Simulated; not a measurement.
# Br8Ag2Li2, r2SCAN with spin-orbit coupling: a self-consistent calculation at fixed positions

Program: an electronic-structure code (development build), plane waves with its own PAW datasets. The cell is a known structure type with other elements put in, then strained and with its atoms displaced. It was generated, and needn't be a real material.

## Input

Lengths are in Å, energies in eV and positions fractional. Keys for the starting density, mixing and convergence are left out.

```yaml
crystal:
  lattice:
    - [9.967681, 0.084274, 4.88381]
    - [0.015768, 3.91622, 0.030691]
    - [-3.407322, 0.029339, 5.196129]
  atoms:
    - { symbol: Br, position: [0.12287, 0.954791, 0.325856] }
    - { symbol: Br, position: [0.388936, 0.509904, 0.169867] }
    - { symbol: Br, position: [0.870628, 0.086413, 0.702808] }
    - { symbol: Br, position: [0.622404, 0.550371, 0.794475] }
    - { symbol: Ag, position: [0.98882, 0.045008, 0.998046] }
    - { symbol: Ag, position: [0.495172, 0.472033, 0.534068] }
    - { symbol: Br, position: [0.133105, 0.292692, 0.862816] }
    - { symbol: Br, position: [0.360451, 0.809722, 0.626329] }
    - { symbol: Br, position: [0.846645, 0.678619, 0.136018] }
    - { symbol: Br, position: [0.643706, 0.179731, 0.363001] }
    - { symbol: Li, position: [0.011734, 0.528395, 0.513645] }
    - { symbol: Li, position: [0.531971, 0.021009, 0.039767] }
kpoints:
  mp_grid: { grid: [2, 5, 3], shift: [0.5, 0.5, 0.0] }
magnetization:
  noncollinear: true
  spin_orbit: true
scf:
  occupations: { method: fermi_dirac }
hamiltonian:
  pseudopotentials: { kind: paw_fr }
  xc: r2scan
basis:
  ecutwfc: 500
```

## Result

- Free energy: -37920.8638 eV per cell, -3160.0720 eV per atom (its zero depends on the PAW datasets)
- Energy extrapolated to zero smearing: -37920.8630 eV per cell
- Valence electrons: 100
- k-points at the start of the run: 15
- Spin: spinor wavefunctions, with every site's spin moment under 0.01 μB

Electrons near each atom are the smooth valence density's integral over a sphere (radii in Å: Br 1.40, Ag 1.40, Li 1.40). The spheres may overlap, only waves up to 11 Å⁻¹ are summed, and the values aren't ionic charges.

| Atom | Electrons |
|---|---|
| Br 1 | 6.20 |
| Br 2 | 6.18 |
| Br 3 | 6.45 |
| Br 4 | 6.65 |
| Ag 5 | 18.85 |
| Ag 6 | 19.00 |
| Br 7 | 6.42 |
| Br 8 | 6.44 |
| Br 9 | 6.18 |
| Br 10 | 6.23 |
| Li 11 | 2.64 |
| Li 12 | 2.74 |

Long-wave Fourier components of the smooth valence density, as its integral over the cell times exp(-iG·r), in electrons:

| h k l | d, Å | Re | Im |
|---|---|---|---|
| 1 0 0 | 11.012 | -0.63 | 2.22 |
| 0 0 1 | 6.165 | 0.13 | 3.92 |
| 1 0 -1 | 5.690 | 32.2 | 4.63 |
| 2 0 0 | 5.506 | 33.6 | 1.67 |
| 1 0 1 | 5.115 | 29.2 | 0.63 |
| 2 0 -1 | 4.387 | 0.78 | -1.23 |
| 0 1 0 | 3.916 | -0.50 | -6.06 |
| 2 0 1 | 3.874 | -0.03 | 5.02 |
| 1 1 0 | 3.708 | 32.4 | -1.94 |
| 1 -1 0 | 3.671 | 28.8 | 4.40 |
| 3 0 0 | 3.671 | -1.00 | -0.06 |
| 3 0 -1 | 3.342 | 22.1 | 6.45 |
| 0 1 1 | 3.322 | 23.5 | -5.25 |
| 0 1 -1 | 3.289 | 18.8 | 1.37 |

This state isn't known to be the ground state.
